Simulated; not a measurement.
# Na6S8Sb2, a composed functional: a self-consistent calculation at fixed positions

Program: an electronic-structure code (development build), plane waves with its own PAW datasets. The cell is strained, with displaced atoms. It was generated, and needn't be a real material.

## Input

Lengths are in Å, energies in eV and positions fractional. Keys for the starting density, mixing and convergence are left out.

```yaml
crystal:
  lattice:
    - [7.168711, -0.009066, -0.00777]
    - [-0.009066, 7.214735, 0.002432]
    - [-0.007905, 0.002474, 7.285031]
  atoms:
    - { symbol: Na, position: [0.016406, 0.520832, 0.054983] }
    - { symbol: Na, position: [0.46385, 0.004824, 0.949422] }
    - { symbol: Na, position: [0.488694, 0.993093, 0.429797] }
    - { symbol: Na, position: [0.993676, 0.501041, 0.539412] }
    - { symbol: Na, position: [0.997118, 0.997039, 0.492832] }
    - { symbol: Na, position: [0.477972, 0.50411, 0.005706] }
    - { symbol: S, position: [0.192915, 0.177438, 0.172588] }
    - { symbol: S, position: [0.146587, 0.784292, 0.831276] }
    - { symbol: S, position: [0.796039, 0.841379, 0.173356] }
    - { symbol: S, position: [0.849819, 0.188937, 0.842629] }
    - { symbol: S, position: [0.721082, 0.339365, 0.326403] }
    - { symbol: S, position: [0.677435, 0.725163, 0.694843] }
    - { symbol: S, position: [0.323353, 0.671135, 0.30512] }
    - { symbol: S, position: [0.33104, 0.30019, 0.673939] }
    - { symbol: Sb, position: [0.002297, 0.005574, 0.989283] }
    - { symbol: Sb, position: [0.484595, 0.536327, 0.510859] }
kpoints:
  mp_grid: { grid: [3, 3, 3], shift: [0.0, 0.5, 0.5] }
magnetization:
  spin_polarized: false
scf:
  occupations: { method: fermi_dirac }
  lower_state_search: "off"
hamiltonian:
  pseudopotentials: { kind: paw }
  xc: { exchange: { pbe: 0.73, rpw86: 0.27 }, correlation: vwn5 }
basis:
  ecutwfc: 420
```

## Result

- Free energy: -29510.1972 eV per cell, -1844.3873 eV per atom (its zero depends on the PAW datasets)
- Energy extrapolated to zero smearing: -29510.1971 eV per cell
- Valence electrons: 132
- k-points at the start of the run: 14
- Spin: not polarised

Electrons near each atom are the smooth valence density's integral over a sphere (radii in Å: Na 1.40, S 1.32, Sb 1.40). The spheres may overlap, only waves up to 11 Å⁻¹ are summed, and the values aren't ionic charges.

| Atom | Electrons |
|---|---|
| Na 1 | 8.26 |
| Na 2 | 8.22 |
| Na 3 | 8.22 |
| Na 4 | 8.22 |
| Na 5 | 8.17 |
| Na 6 | 8.20 |
| S 7 | 5.46 |
| S 8 | 5.52 |
| S 9 | 5.42 |
| S 10 | 5.73 |
| S 11 | 5.26 |
| S 12 | 5.35 |
| S 13 | 5.60 |
| S 14 | 5.37 |
| Sb 15 | 13.86 |
| Sb 16 | 13.43 |

Long-wave Fourier components of the smooth valence density, as the integral over the cell of the density times exp(-iG·r), in electrons:

| h k l | d, Å | Re | Im |
|---|---|---|---|
| 0 0 1 | 7.285 | 2.12 | -1.03 |
| 0 1 0 | 7.215 | 0.92 | 4.36 |
| 1 0 0 | 7.169 | 1.80 | -4.44 |
| 0 1 1 | 5.128 | 14.7 | -1.68 |
| 0 1 -1 | 5.125 | 15.2 | -2.33 |
| 1 0 -1 | 5.115 | 14.8 | -3.48 |
| 1 0 1 | 5.104 | 15.1 | -1.49 |
| 1 -1 0 | 5.092 | 14.3 | 4.88 |
| 1 1 0 | 5.079 | 12.9 | -1.70 |
| 1 -1 -1 | 4.177 | -0.04 | -5.98 |
| 1 -1 1 | 4.169 | 1.77 | 0.65 |
| 1 1 -1 | 4.168 | 2.14 | 2.11 |
| 1 1 1 | 4.164 | -0.40 | 4.10 |
| 0 0 2 | 3.643 | 39.4 | 2.41 |

This state isn't known to be the ground state.
